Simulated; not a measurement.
# FeF6Rb2K, r2SCAN +U: a self-consistent calculation at fixed positions

Program: an electronic-structure code (development build), plane waves with its own PAW datasets. The cell is a slab in vacuum. It was generated, and needn't be a real material.

## Input

Lengths are in Å, energies in eV and positions fractional. Keys for the starting density, mixing and convergence are left out.

```yaml
crystal:
  lattice:
    - [6.459024, 0.0, 0.0]
    - [-3.234699, -5.605063, 0.0]
    - [0.0, 0.0, 16.00477]
  atoms:
    - { symbol: Fe, position: [0.129697, 0.869273, 0.118662] }
    - { symbol: F, position: [0.414025, 0.018037, 0.196482] }
    - { symbol: F, position: [0.989762, 0.014228, 0.192603] }
    - { symbol: F, position: [0.84211, 0.737039, 0.049307] }
    - { symbol: F, position: [0.265669, 0.717962, 0.048593] }
    - { symbol: F, position: [0.264613, 0.153954, 0.050949] }
    - { symbol: F, position: [0.97648, 0.585527, 0.195737] }
    - { symbol: Rb, position: [0.459254, 0.547814, 0.205694] }
    - { symbol: Rb, position: [0.787686, 0.212726, 0.043199] }
    - { symbol: K, position: [0.800127, 0.202674, 0.287945] }
kpoints:
  mp_grid: { grid: [3, 3, 1], shift: [0.0, 0.5, 0.0] }
magnetization:
  spin_polarized: true
scf:
  occupations: { method: gaussian, width: 0.0766 }
hamiltonian:
  pseudopotentials: { kind: paw }
  xc: r2scan
  hubbard: { projectors: atomic, sites: [{ species: Fe, l: d, u_eff: 2.65 }] }
basis:
  ecutwfc: 500
```

## Result

- Free energy: -17450.9796 eV per cell, -1745.0980 eV per atom (its zero depends on the PAW datasets)
- Energy extrapolated to zero smearing: -17450.9796 eV per cell
- Valence electrons: 85
- k-points at the start of the run: 5
- Spin: collinear
- Total spin moment of the cell: about 5.0 μB

Electrons near each atom are the smooth valence density's integral over a sphere (radii in Å: Fe 1.40, F 0.96, Rb 1.40, K 1.40). The spheres may overlap, only waves up to 11 Å⁻¹ are summed, and the values aren't ionic charges. The spin moments are the program's own, from other spheres that don't overlap.

| Atom | Electrons | Spin moment, μB |
|---|---|---|
| Fe 1 | 15.62 | 4.06 |
| F 2 | 6.72 | 0.06 |
| F 3 | 6.73 | 0.06 |
| F 4 | 6.71 | 0.12 |
| F 5 | 6.70 | 0.12 |
| F 6 | 6.71 | 0.13 |
| F 7 | 6.73 | 0.06 |
| Rb 8 | 7.42 | 0.00 |
| Rb 9 | 7.43 | 0.00 |
| K 10 | 7.82 | 0.00 |

Eigenvalues of the Hubbard occupation matrices (spin up; spin down):

- Fe 1 3d: 0.99 0.99 0.99 0.99 0.99; 0.11 0.11 0.12 0.30 0.30

Long-wave Fourier components of the smooth valence density, as its integral over the cell times exp(-iG·r), in electrons:

| h k l | d, Å | Re | Im |
|---|---|---|---|
| 0 0 1 | 16.005 | 47.7 | -55.8 |
| 0 0 2 | 8.002 | -4.95 | -44.8 |
| 0 1 0 | 5.605 | 16.2 | 8.58 |
| 1 -1 0 | 5.599 | -6.87 | -16.8 |
| 1 0 0 | 5.594 | 16.8 | -8.22 |
| 0 0 3 | 5.335 | -9.50 | -11.5 |
| 0 1 1 | 5.290 | 15.0 | 0.91 |
| 0 1 -1 | 5.290 | 5.87 | 21.7 |
| 1 -1 1 | 5.285 | -10.7 | -10.7 |
| 1 -1 -1 | 5.285 | 9.30 | -20.4 |
| 1 0 1 | 5.281 | 6.60 | -21.7 |
| 1 0 -1 | 5.281 | 15.3 | -0.55 |
| 0 1 2 | 4.591 | 16.7 | -7.10 |
| 0 1 -2 | 4.591 | -14.8 | 16.0 |

This state isn't known to be the ground state.
